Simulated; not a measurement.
# CdHgO2S2Si2H2, r2SCAN: a self-consistent calculation at fixed positions

Program: an electronic-structure code (development build), plane waves with its own PAW datasets. The cell is a stack of two films. It was generated, and needn't be a real material.

## Input

Lengths are in Å, energies in eV and positions fractional. Keys for the starting density, mixing and convergence are left out.

```yaml
crystal:
  lattice:
    - [3.294513, 0.031776, -0.004866]
    - [0.008385, 6.694759, -0.128361]
    - [-0.010101, -0.134235, 6.861817]
  atoms:
    - { symbol: Cd, position: [0.392746, 0.591774, 0.073182] }
    - { symbol: Hg, position: [0.665346, 0.111406, 0.243863] }
    - { symbol: O, position: [0.869055, 0.826884, 0.198592] }
    - { symbol: O, position: [0.388851, 0.394552, 0.331993] }
    - { symbol: S, position: [0.771452, 0.090719, 0.839627] }
    - { symbol: S, position: [0.289188, 0.343511, 0.56072] }
    - { symbol: Si, position: [0.780286, 0.709158, 0.579007] }
    - { symbol: Si, position: [0.311081, 0.700986, 0.810539] }
    - { symbol: H, position: [0.765203, 0.426475, 0.821599] }
    - { symbol: H, position: [0.3077, 0.990928, 0.562302] }
kpoints:
  mp_grid: { grid: [6, 3, 3], shift: [0.0, 0.5, 0.5] }
magnetization:
  spin_polarized: false
scf:
  occupations: { method: fermi_dirac }
  lower_state_search: "off"
hamiltonian:
  pseudopotentials: { kind: paw }
  xc: r2scan
basis:
  ecutwfc: 500
```

## Result

- Free energy: -26342.0646 eV per cell, -2634.2065 eV per atom (its zero depends on the PAW datasets)
- Energy extrapolated to zero smearing: -26341.9999 eV per cell
- Valence electrons: 74
- k-points at the start of the run: 28
- Spin: not polarised

Electrons near each atom are the smooth valence density's integral over a sphere (radii in Å: Cd 1.40, Hg 1.40, O 0.95, S 1.32, Si 1.40, H 0.66). The spheres may overlap, only waves up to 11 Å⁻¹ are summed, and the values aren't ionic charges.

| Atom | Electrons |
|---|---|
| Cd 1 | 19.01 |
| Hg 2 | 18.61 |
| O 3 | 5.55 |
| O 4 | 5.76 |
| S 5 | 4.99 |
| S 6 | 5.61 |
| Si 7 | 3.14 |
| Si 8 | 4.06 |
| H 9 | 0.49 |
| H 10 | 0.48 |

Long-wave Fourier components of the smooth valence density, as its integral over the cell times exp(-iG·r), in electrons:

| h k l | d, Å | Re | Im |
|---|---|---|---|
| 0 0 1 | 6.858 | 12.1 | -24.6 |
| 0 1 0 | 6.691 | -3.33 | -1.44 |
| 0 1 -1 | 4.884 | -1.61 | 15.8 |
| 0 1 1 | 4.699 | -10.1 | 7.42 |
| 0 0 2 | 3.429 | -10.5 | -10.9 |
| 0 2 0 | 3.345 | 5.42 | -18.9 |
| 1 0 0 | 3.295 | -18.9 | 3.38 |
| 0 1 -2 | 3.101 | -27.9 | 3.76 |
| 0 2 -1 | 3.054 | 14.2 | -12.6 |
| 0 1 2 | 3.005 | -7.16 | 15.7 |
| 1 0 -1 | 2.973 | -12.8 | -12.1 |
| 1 1 0 | 2.968 | 14.9 | 24.2 |
| 1 0 1 | 2.966 | 0.06 | 9.13 |
| 0 2 1 | 2.962 | -3.78 | -18.4 |

This state isn't known to be the ground state.
